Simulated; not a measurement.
# Cu2Cr2S4, r2SCAN +U: a self-consistent calculation at fixed positions

Program: an electronic-structure code (development build), plane waves with its own PAW datasets. The cell matches entry 9012113 of the Crystallography Open Database, at 1.014 times its volume per atom.

## Input

Lengths are in Å, energies in eV and positions fractional. Keys for the starting density, mixing and convergence are left out.

```yaml
crystal:
  lattice:
    - [0.0, 2.01900868, 12.52127329]
    - [3.49701128, 0.0, 0.0]
    - [0.0, -2.01899864, 6.26063665]
  atoms:
    - { symbol: Cu, position: [0.1481, 0.0, 0.1481] }
    - { symbol: Cu, position: [0.6481, 0.5, 0.1481] }
    - { symbol: Cr, position: [0.0, 0.0, 0.0] }
    - { symbol: Cr, position: [0.5, 0.5, 0.0] }
    - { symbol: S, position: [0.2657, 0.0, 0.2657] }
    - { symbol: S, position: [0.7657, 0.5, 0.2657] }
    - { symbol: S, position: [0.2425, 0.5, 0.7425] }
    - { symbol: S, position: [0.7425, 0.0, 0.7425] }
kpoints:
  mp_grid: { grid: [3, 5, 6], shift: [0.0, 0.5, 0.5] }
magnetization:
  spin_polarized: true
scf:
  occupations: { method: methfessel_paxton, width: 0.0118 }
hamiltonian:
  pseudopotentials: { kind: paw }
  xc: r2scan
  hubbard:
    projectors: all-electron-ortho-atomic
    sites:
      - { species: Cr, l: d, u_eff: 3.19 }
      - { species: Cu, l: d, u_eff: 4.78 }
basis:
  ecutwfc: 500
```

## Result

- Free energy: -23652.8728 eV per cell, -2956.6091 eV per atom (its zero depends on the PAW datasets)
- Energy extrapolated to zero smearing: -23652.8728 eV per cell
- Valence electrons: 90
- k-points at the start of the run: 27
- Spin: collinear
- Total spin moment of the cell: about 6.0 μB

Electrons near each atom are the smooth valence density's integral over a sphere (radii in Å: Cu 1.40, Cr 1.40, S 1.32). The spheres may overlap, only waves up to 11 Å⁻¹ are summed, and the values aren't ionic charges. The spin moments are the program's own, from other spheres that don't overlap.

| Atom | Electrons | Spin moment, μB |
|---|---|---|
| Cu 1 | 18.63 | -0.03 |
| Cu 2 | 18.63 | -0.03 |
| Cr 3 | 13.34 | 2.98 |
| Cr 4 | 13.34 | 2.98 |
| S 5 | 5.55 | -0.16 |
| S 6 | 5.55 | -0.16 |
| S 7 | 5.55 | -0.10 |
| S 8 | 5.55 | -0.10 |

Long-wave Fourier components of the smooth valence density, as its integral over the cell times exp(-iG·r), in electrons:

| h k l | d, Å | Re | Im |
|---|---|---|---|
| 2 0 1 | 6.261 | -4.03 | -12.4 |
| 4 0 2 | 3.130 | 31.8 | 20.8 |
| 0 0 1 | 2.990 | 35.3 | -23.4 |
| 1 1 0 | 2.990 | 35.3 | -23.4 |
| 1 -1 0 | 2.990 | 35.3 | -23.4 |
| 2 0 0 | 2.882 | 0.21 | -27.0 |
| 1 1 1 | 2.882 | 0.21 | -27.0 |
| 1 -1 1 | 2.882 | 0.21 | -27.0 |
| 2 0 2 | 2.545 | 1.15 | 14.0 |
| 3 1 1 | 2.545 | 1.15 | 14.0 |
| 3 -1 1 | 2.545 | 1.15 | 14.0 |
| 4 0 1 | 2.358 | 11.8 | 26.0 |
| 3 1 2 | 2.358 | 11.8 | 26.0 |
| 3 -1 2 | 2.358 | 11.8 | 26.0 |

This state isn't known to be the ground state.
